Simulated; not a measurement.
# Nb6Sb2, r2SCAN: a self-consistent calculation at fixed positions

Program: an electronic-structure code (development build), plane waves with its own PAW datasets. The cell is strained, with displaced atoms. It was generated, and needn't be a real material.

## Input

Lengths are in Å, energies in eV and positions fractional. Keys for the starting density, mixing and convergence are left out.

```yaml
crystal:
  lattice:
    - [5.391186, -0.001382, 0.004483]
    - [-0.001382, 5.391, -0.004264]
    - [0.004483, -0.004264, 5.384442]
  atoms:
    - { symbol: Nb, position: [0.249834, 0.020915, 0.520713] }
    - { symbol: Nb, position: [0.512975, 0.745702, 0.9891] }
    - { symbol: Nb, position: [0.73144, 0.002163, 0.494603] }
    - { symbol: Nb, position: [0.48488, 0.234897, 0.015639] }
    - { symbol: Nb, position: [0.004809, 0.500152, 0.724389] }
    - { symbol: Nb, position: [0.000707, 0.501649, 0.26106] }
    - { symbol: Sb, position: [0.014978, 0.997657, 0.954876] }
    - { symbol: Sb, position: [0.485873, 0.515867, 0.493108] }
kpoints:
  mp_grid: { grid: [4, 4, 4], shift: [0.5, 0.5, 0.0] }
magnetization:
  spin_polarized: false
scf:
  occupations: { method: fermi_dirac }
  lower_state_search: "off"
hamiltonian:
  pseudopotentials: { kind: paw }
  xc: r2scan
basis:
  ecutwfc: 500
```

## Result

- Free energy: -40381.7960 eV per cell, -5047.7245 eV per atom (its zero depends on the PAW datasets)
- Energy extrapolated to zero smearing: -40381.7186 eV per cell
- Valence electrons: 108
- k-points at the start of the run: 32
- Spin: not polarised

Electrons near each atom are the smooth valence density's integral over a sphere (radii in Å: Nb 1.40, Sb 1.40). The spheres may overlap, only waves up to 11 Å⁻¹ are summed, and the values aren't ionic charges.

| Atom | Electrons |
|---|---|
| Nb 1 | 11.45 |
| Nb 2 | 11.34 |
| Nb 3 | 11.35 |
| Nb 4 | 11.34 |
| Nb 5 | 11.42 |
| Nb 6 | 11.36 |
| Sb 7 | 13.35 |
| Sb 8 | 13.34 |

Long-wave Fourier components of the smooth valence density, as its integral over the cell times exp(-iG·r), in electrons:

| h k l | d, Å | Re | Im |
|---|---|---|---|
| 1 0 0 | 5.391 | -1.15 | -2.85 |
| 0 1 0 | 5.391 | 0.69 | 0.06 |
| 0 0 1 | 5.384 | -2.90 | 3.53 |
| 1 -1 0 | 3.813 | 4.66 | 0.98 |
| 1 0 1 | 3.813 | 4.32 | 3.53 |
| 0 1 -1 | 3.813 | 7.42 | -3.85 |
| 1 1 0 | 3.811 | -0.18 | -0.68 |
| 0 1 1 | 3.807 | 5.02 | 4.62 |
| 1 0 -1 | 3.807 | 0.85 | -3.69 |
| 1 -1 1 | 3.115 | 2.27 | -0.34 |
| 1 1 1 | 3.111 | 3.63 | 1.40 |
| 1 1 -1 | 3.111 | -1.19 | -3.10 |
| 1 -1 -1 | 3.108 | 2.10 | -5.24 |
| 2 0 0 | 2.696 | 27.9 | -1.74 |

This state isn't known to be the ground state.
